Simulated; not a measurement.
# Cl8Nb2, r2SCAN: a self-consistent calculation at fixed positions

Program: an electronic-structure code (development build), plane waves with its own PAW datasets. The cell matches entry 4343693 of the Crystallography Open Database, at 0.982 times its volume per atom.

## Input

Lengths are in Å, energies in eV and positions fractional. Keys for the starting density, mixing and convergence are left out.

```yaml
crystal:
  lattice:
    - [0.0, 6.781128, 0.0]
    - [3.897643, -3.390564, 4.396373]
    - [4.192403, 3.390564, -4.396373]
  atoms:
    - { symbol: Cl, position: [0.66734, 0.19182, 0.85714] }
    - { symbol: Cl, position: [0.33266, 0.80818, 0.14286] }
    - { symbol: Cl, position: [0.26673, 0.7441, 0.69806] }
    - { symbol: Cl, position: [0.22069, 0.2559, 0.30194] }
    - { symbol: Cl, position: [0.73327, 0.2559, 0.30194] }
    - { symbol: Cl, position: [0.77931, 0.7441, 0.69806] }
    - { symbol: Cl, position: [0.2132, 0.24133, 0.81493] }
    - { symbol: Cl, position: [0.7868, 0.75867, 0.18507] }
    - { symbol: Nb, position: [0.22198, 0.0, 0.0] }
    - { symbol: Nb, position: [0.77802, 0.0, 0.0] }
kpoints:
  mp_grid: { grid: [4, 3, 3], shift: [0.0, 0.5, 0.0] }
magnetization:
  spin_polarized: false
scf:
  occupations: { method: fermi_dirac }
  lower_state_search: "off"
hamiltonian:
  pseudopotentials: { kind: paw }
  xc: r2scan
basis:
  ecutwfc: 500
```

## Result

- Free energy: -17810.3951 eV per cell, -1781.0395 eV per atom (its zero depends on the PAW datasets)
- Energy extrapolated to zero smearing: -17810.3934 eV per cell
- Valence electrons: 82
- k-points at the start of the run: 19
- Spin: not polarised

Electrons near each atom are the smooth valence density's integral over a sphere (radii in Å: Cl 1.28, Nb 1.40). The spheres may overlap, only waves up to 11 Å⁻¹ are summed, and the values aren't ionic charges.

| Atom | Electrons |
|---|---|
| Cl 1 | 6.37 |
| Cl 2 | 6.37 |
| Cl 3 | 6.27 |
| Cl 4 | 6.27 |
| Cl 5 | 6.27 |
| Cl 6 | 6.27 |
| Cl 7 | 6.31 |
| Cl 8 | 6.31 |
| Nb 9 | 11.54 |
| Nb 10 | 11.54 |

Long-wave Fourier components of the smooth valence density, as its integral over the cell times exp(-iG·r), in electrons:

| h k l | d, Å | Re | Im |
|---|---|---|---|
| 0 0 1 | 6.054 | 25.7 | 0.00 |
| 0 1 0 | 5.855 | 24.9 | 0.00 |
| 1 0 0 | 5.370 | 1.46 | 0.00 |
| 1 -1 1 | 5.370 | 1.46 | 0.00 |
| 1 0 1 | 5.196 | 3.25 | 0.00 |
| 1 -1 0 | 5.196 | 3.25 | 0.00 |
| 0 1 -1 | 4.396 | 23.6 | 0.00 |
| 0 1 1 | 4.043 | 17.1 | 0.00 |
| 1 0 -1 | 3.392 | -1.10 | 0.00 |
| 1 -1 2 | 3.392 | -1.10 | 0.00 |
| 2 -1 1 | 3.391 | -13.9 | 0.00 |
| 1 1 0 | 3.321 | 0.12 | 0.00 |
| 1 -2 1 | 3.321 | 0.12 | 0.00 |
| 1 0 2 | 3.262 | 0.61 | 0.00 |

This state isn't known to be the ground state.
